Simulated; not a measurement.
# Se10La4, r2SCAN: a self-consistent calculation at fixed positions

Program: an electronic-structure code (development build), plane waves with its own PAW datasets. The cell is a known structure type with other elements put in, then strained and with its atoms displaced. It was generated, and needn't be a real material.

## Input

Lengths are in Å, energies in eV and positions fractional. Keys for the starting density, mixing and convergence are left out.

```yaml
crystal:
  lattice:
    - [7.44306, 0.143667, 0.160776]
    - [0.077358, 4.010097, 0.023086]
    - [-0.080134, 0.066081, 12.608076]
  atoms:
    - { symbol: Se, position: [0.349278, 0.242894, 0.873443] }
    - { symbol: Se, position: [0.636772, 0.79956, 0.117349] }
    - { symbol: Se, position: [0.822948, 0.250831, 0.918094] }
    - { symbol: Se, position: [0.155971, 0.71294, 0.078407] }
    - { symbol: La, position: [0.915589, 0.242774, 0.181835] }
    - { symbol: La, position: [0.094742, 0.715826, 0.828634] }
    - { symbol: La, position: [0.398001, 0.209835, 0.656477] }
    - { symbol: La, position: [0.590434, 0.75445, 0.348401] }
    - { symbol: Se, position: [0.29188, 0.306906, 0.265664] }
    - { symbol: Se, position: [0.665182, 0.791324, 0.726237] }
    - { symbol: Se, position: [0.022286, 0.252492, 0.682318] }
    - { symbol: Se, position: [0.979108, 0.795027, 0.322343] }
    - { symbol: Se, position: [0.694421, 0.230521, 0.491708] }
    - { symbol: Se, position: [0.307698, 0.805482, 0.491717] }
kpoints:
  mp_grid: { grid: [3, 5, 2], shift: [0.5, 0.5, 0.5] }
magnetization:
  spin_polarized: false
scf:
  occupations: { method: cold, width: 0.0783 }
  lower_state_search: "off"
hamiltonian:
  pseudopotentials: { kind: paw }
  xc: r2scan
basis:
  ecutwfc: 500
```

## Result

- Free energy: -79851.9038 eV per cell, -5703.7074 eV per atom (its zero depends on the PAW datasets)
- Energy extrapolated to zero smearing: -79851.9020 eV per cell
- Valence electrons: 204
- k-points at the start of the run: 15
- Spin: not polarised

Electrons near each atom are the smooth valence density's integral over a sphere (radii in Å: Se 1.40, La 1.40). The spheres may overlap, only waves up to 11 Å⁻¹ are summed, and the values aren't ionic charges.

| Atom | Electrons |
|---|---|
| Se 1 | 15.11 |
| Se 2 | 14.94 |
| Se 3 | 14.77 |
| Se 4 | 14.85 |
| La 5 | 8.39 |
| La 6 | 8.36 |
| La 7 | 8.40 |
| La 8 | 8.34 |
| Se 9 | 14.80 |
| Se 10 | 14.85 |
| Se 11 | 15.10 |
| Se 12 | 15.17 |
| Se 13 | 15.02 |
| Se 14 | 15.03 |

Long-wave Fourier components of the smooth valence density, as its integral over the cell times exp(-iG·r), in electrons:

| h k l | d, Å | Re | Im |
|---|---|---|---|
| 0 0 1 | 12.606 | -0.99 | -0.67 |
| 1 0 0 | 7.440 | 4.58 | -2.45 |
| 1 0 1 | 6.449 | 10.2 | -3.80 |
| 1 0 -1 | 6.366 | 16.3 | 3.24 |
| 0 0 2 | 6.303 | -17.0 | 3.35 |
| 1 0 2 | 4.845 | -9.97 | 3.81 |
| 1 0 -2 | 4.774 | -16.4 | 2.89 |
| 0 0 3 | 4.202 | -7.16 | -5.28 |
| 0 1 0 | 4.008 | 10.3 | -1.70 |
| 0 1 1 | 3.831 | 18.8 | 2.53 |
| 0 1 -1 | 3.808 | -34.7 | -2.93 |
| 2 0 0 | 3.720 | -20.4 | -6.71 |
| 1 0 3 | 3.683 | 35.1 | 6.54 |
| 1 0 -3 | 3.636 | 8.09 | -2.35 |

This state isn't known to be the ground state.
